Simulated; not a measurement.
# Bi8Rh4, PBE: a self-consistent calculation at fixed positions

Program: an electronic-structure code (development build), plane waves with its own PAW datasets. The cell is a slab in vacuum. It was generated, and needn't be a real material.

## Input

Lengths are in Å, energies in eV and positions fractional. Keys for the starting density, mixing and convergence are left out.

```yaml
crystal:
  lattice:
    - [6.823952, 0.0, 0.0]
    - [-1.965282, 6.667453, 0.0]
    - [0.0, 0.0, 22.47106579]
  atoms:
    - { symbol: Bi, position: [0.046226, 0.443655, 0.61215383] }
    - { symbol: Bi, position: [0.548915, 0.03792, 0.6088213] }
    - { symbol: Bi, position: [0.020374, 0.912211, 0.59451722] }
    - { symbol: Bi, position: [0.519546, 0.538608, 0.62173579] }
    - { symbol: Bi, position: [0.197178, 0.963582, 0.49451952] }
    - { symbol: Bi, position: [0.630815, 0.906203, 0.49064923] }
    - { symbol: Bi, position: [0.100596, 0.440373, 0.4656054] }
    - { symbol: Bi, position: [0.63458, 0.329629, 0.48876362] }
    - { symbol: Rh, position: [0.28144, 0.671685, 0.55304692] }
    - { symbol: Rh, position: [0.513568, 0.06952, 0.39649529] }
    - { symbol: Rh, position: [0.209584, 0.2934, 0.54678814] }
    - { symbol: Rh, position: [0.523488, 0.557871, 0.37826421] }
kpoints:
  mp_grid: { grid: [3, 3, 1], shift: [0.5, 0.0, 0.0] }
magnetization:
  spin_polarized: false
scf:
  occupations: { method: fermi_dirac }
  lower_state_search: "off"
hamiltonian:
  pseudopotentials: { kind: paw }
  xc: pbe
efield:
  axis: 3
  dipole_correction: true
basis:
  ecutwfc: 420
```

## Result

- Free energy: -124771.7522 eV per cell, -10397.6460 eV per atom (its zero depends on the PAW datasets)
- Energy extrapolated to zero smearing: -124771.5357 eV per cell
- Valence electrons: 188
- k-points at the start of the run: 5
- Spin: not polarised

Electrons near each atom are the smooth valence density's integral over a sphere (radii in Å: Bi 1.40, Rh 1.40). The spheres may overlap, only waves up to 11 Å⁻¹ are summed, and the values aren't ionic charges.

| Atom | Electrons |
|---|---|
| Bi 1 | 13.31 |
| Bi 2 | 12.80 |
| Bi 3 | 12.98 |
| Bi 4 | 12.87 |
| Bi 5 | 13.16 |
| Bi 6 | 12.94 |
| Bi 7 | 13.06 |
| Bi 8 | 12.85 |
| Rh 9 | 16.88 |
| Rh 10 | 16.02 |
| Rh 11 | 17.05 |
| Rh 12 | 15.74 |

Long-wave Fourier components of the smooth valence density, as its integral over the cell times exp(-iG·r), in electrons:

| h k l | d, Å | Re | Im |
|---|---|---|---|
| 0 0 1 | 22.471 | -162 | 20.4 |
| 0 0 2 | 11.236 | 97.8 | -31.7 |
| 0 0 3 | 7.490 | -27.5 | 30.5 |
| 0 1 0 | 6.668 | -7.98 | -5.89 |
| 1 0 0 | 6.545 | -32.1 | -26.9 |
| 0 1 1 | 6.392 | 1.58 | 3.72 |
| 0 1 -1 | 6.392 | 6.94 | 8.81 |
| 1 0 1 | 6.284 | 34.1 | 43.1 |
| 1 0 -1 | 6.284 | 13.2 | 9.12 |
| 0 1 2 | 5.734 | 9.19 | -3.01 |
| 0 1 -2 | 5.734 | -1.26 | -11.0 |
| 1 0 2 | 5.656 | -22.3 | -49.5 |
| 1 0 -2 | 5.656 | 15.0 | 2.75 |
| 0 0 4 | 5.618 | -18.5 | -20.0 |

This state isn't known to be the ground state.
